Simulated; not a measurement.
# Os4Si4Sm2, PBE: a self-consistent calculation at fixed positions

Program: an electronic-structure code (development build), plane waves with its own PAW datasets. The cell is strained, with displaced atoms. It was generated, and needn't be a real material.

## Input

Lengths are in Å, energies in eV and positions fractional. Keys for the starting density, mixing and convergence are left out.

```yaml
crystal:
  lattice:
    - [-2.057966, 6.294454, 4.974335]
    - [4.120906, -0.010574, 0.015516]
    - [2.036818, 2.091784, -4.9752]
  atoms:
    - { symbol: Os, position: [0.390037, 0.257666, 0.877282] }
    - { symbol: Os, position: [0.879248, 0.271565, 0.380444] }
    - { symbol: Os, position: [0.123992, 0.74263, 0.632563] }
    - { symbol: Os, position: [0.637654, 0.758418, 0.130863] }
    - { symbol: Si, position: [0.181523, 0.349914, 0.445001] }
    - { symbol: Si, position: [0.690663, 0.385536, 0.922137] }
    - { symbol: Si, position: [0.31219, 0.60155, 0.073769] }
    - { symbol: Si, position: [0.805321, 0.600927, 0.553439] }
    - { symbol: Sm, position: [0.996951, 0.022856, 0.9704] }
    - { symbol: Sm, position: [0.487229, 0.020954, 0.479084] }
kpoints:
  mp_grid: { grid: [3, 5, 4], shift: [0.0, 0.0, 0.5] }
magnetization:
  spin_polarized: true
scf:
  occupations: { method: fermi_dirac }
hamiltonian:
  pseudopotentials: { kind: paw }
  xc: pbe
basis:
  ecutwfc: 420
```

## Result

- Free energy: -64575.8286 eV per cell, -6457.5829 eV per atom (its zero depends on the PAW datasets)
- Energy extrapolated to zero smearing: -64575.5289 eV per cell
- Valence electrons: 112
- k-points at the start of the run: 30
- Spin: collinear
- Total spin moment of the cell: about 11.2 μB

Electrons near each atom are the smooth valence density's integral over a sphere (radii in Å: Os 1.40, Si 1.40, Sm 1.40). The spheres may overlap, only waves up to 11 Å⁻¹ are summed, and the values aren't ionic charges. The spin moments are the program's own, from other spheres that don't overlap.

| Atom | Electrons | Spin moment, μB |
|---|---|---|
| Os 1 | 15.02 | -0.05 |
| Os 2 | 15.12 | -0.05 |
| Os 3 | 15.06 | -0.06 |
| Os 4 | 15.05 | -0.05 |
| Si 5 | 4.06 | 0.00 |
| Si 6 | 4.00 | 0.00 |
| Si 7 | 3.85 | 0.00 |
| Si 8 | 4.24 | 0.00 |
| Sm 9 | 13.78 | 5.45 |
| Sm 10 | 13.78 | 5.44 |

Long-wave Fourier components of the smooth valence density, as the integral over the cell of the density times exp(-iG·r), in electrons:

| h k l | d, Å | Re | Im |
|---|---|---|---|
| 1 0 0 | 7.729 | 0.35 | 0.85 |
| 0 0 1 | 5.208 | -0.49 | 1.02 |
| 1 0 -1 | 4.983 | -26.8 | -1.94 |
| 1 0 1 | 3.865 | 15.5 | 4.35 |
| 2 0 0 | 3.865 | 17.1 | 1.92 |
| 0 1 0 | 3.818 | 13.7 | -3.38 |
| 1 -1 -1 | 3.798 | 17.3 | 1.20 |
| 1 -1 0 | 3.648 | -0.82 | -1.75 |
| 0 1 1 | 3.625 | 1.63 | 0.61 |
| 2 0 -1 | 3.600 | -0.65 | -4.11 |
| 1 1 0 | 3.236 | -1.54 | 0.11 |
| 2 -1 -1 | 3.227 | 1.21 | 0.77 |
| 2 -1 0 | 2.947 | -14.8 | 5.53 |
| 1 1 1 | 2.932 | -14.1 | 6.43 |

This state isn't known to be the ground state. An open f shell has many self-consistent states, and a run often ends in a higher one.
